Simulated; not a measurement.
# SiFe2V, PBE: a self-consistent calculation at fixed positions

Program: an electronic-structure code (development build), plane waves with its own PAW datasets. The cell is strained, with displaced atoms. It was generated, and needn't be a real material.

## Input

Lengths are in Å, energies in eV and positions fractional. Keys for the starting density, mixing and convergence are left out.

```yaml
crystal:
  lattice:
    - [-0.025259, 2.759793, 2.786341]
    - [2.799695, 0.02609, 2.734991]
    - [2.840207, 2.748956, -0.014422]
  atoms:
    - { symbol: Si, position: [0.519484, 0.507528, 0.4571] }
    - { symbol: Fe, position: [0.2689, 0.205683, 0.275231] }
    - { symbol: Fe, position: [0.729004, 0.791783, 0.723182] }
    - { symbol: V, position: [0.93645, 0.991729, 0.005382] }
kpoints:
  mp_grid: { grid: [6, 6, 6], shift: [0.0, 0.0, 0.0] }
magnetization:
  spin_polarized: false
scf:
  occupations: { method: fermi_dirac }
  lower_state_search: "off"
hamiltonian:
  pseudopotentials: { kind: paw }
  xc: pbe
basis:
  ecutwfc: 420
```

## Result

- Free energy: -12510.3175 eV per cell, -3127.5794 eV per atom (its zero depends on the PAW datasets)
- Energy extrapolated to zero smearing: -12510.2568 eV per cell
- Valence electrons: 49
- k-points at the start of the run: 112
- Spin: not polarised

Electrons near each atom are the smooth valence density's integral over a sphere (radii in Å: Si 1.40, Fe 1.40, V 1.40). The spheres may overlap, only waves up to 11 Å⁻¹ are summed, and the values aren't ionic charges.

| Atom | Electrons |
|---|---|
| Si 1 | 4.23 |
| Fe 2 | 16.64 |
| Fe 3 | 16.61 |
| V 4 | 13.07 |

Long-wave Fourier components of the smooth valence density, as the integral over the cell of the density times exp(-iG·r), in electrons:

| h k l | d, Å | Re | Im |
|---|---|---|---|
| 1 0 0 | 3.243 | 3.75 | 3.62 |
| 0 0 1 | 3.226 | 3.58 | -0.70 |
| 1 1 1 | 3.205 | 7.14 | 3.47 |
| 0 1 0 | 3.165 | 13.8 | 0.57 |
| 0 1 1 | 2.832 | -13.2 | 0.09 |
| 1 1 0 | 2.767 | -13.8 | 3.00 |
| 1 0 1 | 2.741 | -12.7 | 2.72 |
| 1 0 -1 | 2.003 | 21.9 | 2.37 |
| 1 1 2 | 1.975 | 21.4 | 2.48 |
| 1 -1 0 | 1.964 | 20.3 | 1.86 |
| 2 1 1 | 1.961 | 20.0 | 4.41 |
| 1 2 1 | 1.956 | 20.7 | 2.92 |
| 0 1 -1 | 1.934 | 20.0 | 0.52 |
| 0 1 2 | 1.711 | 5.45 | 0.00 |

This state isn't known to be the ground state. Spin polarisation was switched off, and a magnetic state may lie much lower.
